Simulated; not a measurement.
# Cs3Ag3V2, PBE: a self-consistent calculation at fixed positions

Program: an electronic-structure code (development build), plane waves with its own PAW datasets. The cell is a known structure type with other elements put in, then strained and with its atoms displaced. It was generated, and needn't be a real material.

## Input

Lengths are in Å, energies in eV and positions fractional. Keys for the starting density, mixing and convergence are left out.

```yaml
crystal:
  lattice:
    - [3.09631, 5.343862, -0.074947]
    - [-3.193735, 5.40011, -0.147996]
    - [-3.074472, 1.665856, 7.106229]
  atoms:
    - { symbol: Cs, position: [0.48072, 0.017443, 0.49322] }
    - { symbol: Ag, position: [0.502985, 0.491063, 0.999192] }
    - { symbol: Ag, position: [0.001298, 0.502614, 0.003165] }
    - { symbol: Ag, position: [0.505689, 0.005407, 0.991319] }
    - { symbol: Cs, position: [0.091054, 0.817345, 0.278274] }
    - { symbol: Cs, position: [0.907452, 0.178265, 0.727683] }
    - { symbol: V, position: [0.752695, 0.482643, 0.261001] }
    - { symbol: V, position: [0.237649, 0.502102, 0.740995] }
kpoints:
  mp_grid: { grid: [4, 4, 3], shift: [0.0, 0.0, 0.0] }
magnetization:
  spin_polarized: false
scf:
  occupations: { method: fermi_dirac }
  lower_state_search: "off"
hamiltonian:
  pseudopotentials: { kind: paw }
  xc: pbe
basis:
  ecutwfc: 420
```

## Result

- Free energy: -45599.5879 eV per cell, -5699.9485 eV per atom (its zero depends on the PAW datasets)
- Energy extrapolated to zero smearing: -45599.2913 eV per cell
- Valence electrons: 110
- k-points at the start of the run: 26
- Spin: not polarised

Electrons near each atom are the smooth valence density's integral over a sphere (radii in Å: Cs 1.40, Ag 1.40, V 1.40). The spheres may overlap, only waves up to 11 Å⁻¹ are summed, and the values aren't ionic charges.

| Atom | Electrons |
|---|---|
| Cs 1 | 6.70 |
| Ag 2 | 18.11 |
| Ag 3 | 18.09 |
| Ag 4 | 18.05 |
| Cs 5 | 6.71 |
| Cs 6 | 6.71 |
| V 7 | 11.89 |
| V 8 | 11.93 |

Long-wave Fourier components of the smooth valence density, as its integral over the cell times exp(-iG·r), in electrons:

| h k l | d, Å | Re | Im |
|---|---|---|---|
| 0 0 1 | 7.174 | 41.9 | 0.45 |
| 1 1 0 | 5.260 | -12.0 | 2.31 |
| 0 1 1 | 5.247 | -12.5 | 0.29 |
| 1 0 0 | 5.223 | -11.4 | 0.12 |
| 0 1 0 | 4.958 | -27.1 | -2.80 |
| 1 0 -1 | 4.818 | -27.1 | 1.79 |
| 1 1 1 | 4.725 | -27.2 | 0.41 |
| 1 1 -1 | 3.882 | 3.25 | 3.65 |
| 1 0 1 | 3.804 | 2.93 | 0.75 |
| 0 1 2 | 3.758 | 2.94 | 1.66 |
| 0 0 2 | 3.587 | 20.1 | 1.99 |
| 0 1 -1 | 3.452 | -22.7 | -1.53 |
| 1 0 -2 | 3.364 | -22.8 | 2.41 |
| 1 1 2 | 3.292 | -21.9 | 0.87 |

This state isn't known to be the ground state.
